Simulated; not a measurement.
# NiS2, a composed functional: a self-consistent calculation at fixed positions

Program: an electronic-structure code (development build), plane waves with its own PAW datasets. The cell is a known structure type with other elements put in, at an estimated volume. It was generated, and needn't be a real material.

## Input

Lengths are in Å, energies in eV and positions fractional. Keys for the starting density, mixing and convergence are left out.

```yaml
crystal:
  lattice:
    - [3.465473, 0.0, 0.0]
    - [-1.732737, 3.001189, 0.0]
    - [0.0, 0.0, 4.710587]
  atoms:
    - { symbol: Ni, position: [0.0, 0.0, 0.0] }
    - { symbol: S, position: [0.33333, 0.66667, 0.25] }
    - { symbol: S, position: [0.66667, 0.33333, 0.75] }
kpoints:
  mp_grid: { grid: [6, 6, 4], shift: [0.0, 0.0, 0.0] }
magnetization:
  spin_polarized: false
scf:
  occupations: { method: fermi_dirac }
  lower_state_search: "off"
hamiltonian:
  pseudopotentials: { kind: paw }
  xc: { exchange: r2scan, correlation: pbesol }
basis:
  ecutwfc: 500
```

## Result

- Free energy: -7667.7539 eV per cell, -2555.9180 eV per atom (its zero depends on the PAW datasets)
- Energy extrapolated to zero smearing: -7667.7349 eV per cell
- Valence electrons: 30
- k-points at the start of the run: 24
- Spin: not polarised

Electrons near each atom are the smooth valence density's integral over a sphere (radii in Å: Ni 1.38, S 1.32). The spheres may overlap, only waves up to 11 Å⁻¹ are summed, and the values aren't ionic charges.

| Atom | Electrons |
|---|---|
| Ni 1 | 17.92 |
| S 2 | 5.27 |
| S 3 | 5.27 |

Long-wave Fourier components of the smooth valence density, as the integral over the cell of the density times exp(-iG·r), in electrons:

| h k l | d, Å | Re | Im |
|---|---|---|---|
| 0 0 1 | 4.711 | 15.8 | 0.00 |
| 0 1 0 | 3.001 | 11.0 | 0.00 |
| 1 -1 0 | 3.001 | 11.0 | 0.00 |
| 1 0 0 | 3.001 | 11.0 | 0.00 |
| 0 1 1 | 2.531 | 15.5 | 0.00 |
| 0 1 -1 | 2.531 | 9.22 | 0.00 |
| 1 0 1 | 2.531 | 9.22 | 0.00 |
| 1 0 -1 | 2.531 | 15.5 | 0.00 |
| 1 -1 1 | 2.531 | 15.5 | 0.00 |
| 1 -1 -1 | 2.531 | 9.22 | 0.00 |
| 0 0 2 | 2.355 | 8.85 | 0.00 |
| 0 1 2 | 1.853 | 10.3 | 0.00 |
| 0 1 -2 | 1.853 | 10.3 | 0.00 |
| 1 0 2 | 1.853 | 10.3 | 0.00 |

This state isn't known to be the ground state. Spin polarisation was switched off, and a magnetic state may lie much lower.
